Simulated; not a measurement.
# YbC, PBE +U: a self-consistent calculation at fixed positions

Program: an electronic-structure code (development build), plane waves with its own PAW datasets. The cell is a known structure type with other elements put in, then strained and with its atoms displaced. It was generated, and needn't be a real material.

## Input

Lengths are in Å, energies in eV and positions fractional. Keys for the starting density, mixing and convergence are left out.

```yaml
crystal:
  lattice:
    - [0.015022, 2.347462, 2.321155]
    - [2.367535, 0.009299, 2.326878]
    - [2.368095, 2.353746, 0.008738]
  atoms:
    - { symbol: Yb, position: [0.997851, 0.992796, 0.978736] }
    - { symbol: C, position: [0.503613, 0.490006, 0.508607] }
kpoints:
  mp_grid: { grid: [7, 7, 7], shift: [0.5, 0.5, 0.5] }
magnetization:
  spin_polarized: true
scf:
  occupations: { method: fermi_dirac }
hamiltonian:
  pseudopotentials: { kind: paw }
  xc: pbe
  hubbard:
    projectors: all-electron-ortho-atomic
    sites: [{ species: Yb, l: f, u: 3.48, j: 0.66 }]
basis:
  ecutwfc: 420
```

## Result

- Free energy: -14043.9874 eV per cell, -7021.9937 eV per atom (its zero depends on the PAW datasets)
- Energy extrapolated to zero smearing: -14043.9417 eV per cell
- Valence electrons: 28
- k-points at the start of the run: 172
- Spin: collinear, with every site's spin moment under 0.01 μB

Electrons near each atom are the smooth valence density's integral over a sphere (radii in Å: Yb 1.40, C 1.06). The spheres may overlap, only waves up to 11 Å⁻¹ are summed, and the values aren't ionic charges.

| Atom | Electrons |
|---|---|
| Yb 1 | 22.56 |
| C 2 | 3.76 |

Eigenvalues of the Hubbard occupation matrices (spin up; spin down):

- Yb 1 4f: 0.93 0.94 0.94 0.97 0.97 0.97 0.99; 0.93 0.94 0.94 0.97 0.97 0.97 0.99

Long-wave Fourier components of the smooth valence density, as its integral over the cell times exp(-iG·r), in electrons:

| h k l | d, Å | Re | Im |
|---|---|---|---|
| 1 1 1 | 2.717 | 13.0 | 2.99 |
| 0 0 1 | 2.703 | 13.1 | 2.17 |
| 0 1 0 | 2.703 | 13.2 | 0.56 |
| 1 0 0 | 2.694 | 13.2 | 0.26 |
| 0 1 1 | 2.360 | 15.3 | 2.46 |
| 1 0 1 | 2.346 | 15.3 | 1.86 |
| 1 1 0 | 2.320 | 15.3 | 0.87 |
| 1 1 2 | 1.669 | 9.54 | 2.94 |
| 1 2 1 | 1.659 | 9.68 | 2.21 |
| 1 -1 0 | 1.658 | 9.93 | -0.35 |
| 2 1 1 | 1.651 | 9.66 | 1.85 |
| 1 0 -1 | 1.649 | 9.78 | -1.08 |
| 0 1 -1 | 1.648 | 9.79 | -0.73 |
| 1 2 2 | 1.425 | 6.38 | 2.62 |

A later search on this cell and these settings reached a lower state, so the state above isn't the ground state.
